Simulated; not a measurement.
# Mn2Bi2, a composed functional: a self-consistent calculation at fixed positions

Program: an electronic-structure code (development build), plane waves with its own PAW datasets. The cell matches entry 9008899 of the Crystallography Open Database, at 0.990 times its volume per atom.

## Input

Lengths are in Å, energies in eV and positions fractional. Keys for the starting density, mixing and convergence are left out.

```yaml
crystal:
  lattice:
    - [4.286051, 0.0, 0.0]
    - [-2.143026, 3.71183, 0.0]
    - [0.0, 0.0, 6.100147]
  atoms:
    - { symbol: Mn, position: [0.0, 0.0, 0.0], spin: 4.5 }
    - { symbol: Mn, position: [0.0, 0.0, 0.5], spin: -4.5 }
    - { symbol: Bi, position: [0.33333, 0.66667, 0.25] }
    - { symbol: Bi, position: [0.66666, 0.33333, 0.75] }
kpoints:
  mp_grid: { grid: [5, 5, 3], shift: [0, 0, 0] }
magnetization:
  spin_polarized: true
scf:
  occupations: { method: fermi_dirac, width: 0.084 }
hamiltonian:
  pseudopotentials: { kind: paw }
  xc: { preset: r2scan0, exx: 0.285 }
basis:
  ecutwfc: 500
```

## Result

- Free energy: -32622.2263 eV per cell, -8155.5566 eV per atom (its zero depends on the PAW datasets)
- Energy extrapolated to zero smearing: -32622.2216 eV per cell
- Valence electrons: 60
- k-points at the start of the run: 12
- Spin: collinear
- Total spin moment of the cell: about -8.2 μB

Electrons near each atom are the smooth valence density's integral over a sphere (radii in Å: Mn 1.40, Bi 1.40). The spheres may overlap, only waves up to 11 Å⁻¹ are summed, and the values aren't ionic charges. The spin moments are the program's own, from other spheres that don't overlap.

| Atom | Electrons | Spin moment, μB |
|---|---|---|
| Mn 1 | 13.95 | -4.47 |
| Mn 2 | 13.95 | -4.47 |
| Bi 3 | 12.99 | 0.25 |
| Bi 4 | 12.99 | 0.25 |

Long-wave Fourier components of the smooth valence density, as its integral over the cell times exp(-iG·r), in electrons:

| h k l | d, Å | Re | Im |
|---|---|---|---|
| 1 -1 0 | 3.712 | 13.3 | 0.00 |
| 0 1 0 | 3.712 | 13.3 | 0.00 |
| 1 0 0 | 3.712 | 13.3 | 0.00 |
| 0 1 1 | 3.171 | 14.5 | 0.00 |
| 0 1 -1 | 3.171 | -14.5 | 0.00 |
| 1 0 1 | 3.171 | -14.5 | 0.00 |
| 1 0 -1 | 3.171 | 14.5 | 0.00 |
| 1 -1 1 | 3.171 | 14.5 | 0.00 |
| 1 -1 -1 | 3.171 | -14.5 | 0.00 |
| 0 0 2 | 3.050 | 4.61 | 0.00 |
| 1 -1 2 | 2.357 | 23.2 | 0.00 |
| 1 -1 -2 | 2.357 | 23.2 | 0.00 |
| 0 1 2 | 2.357 | 23.2 | 0.00 |
| 0 1 -2 | 2.357 | 23.2 | 0.00 |

This state isn't known to be the ground state.
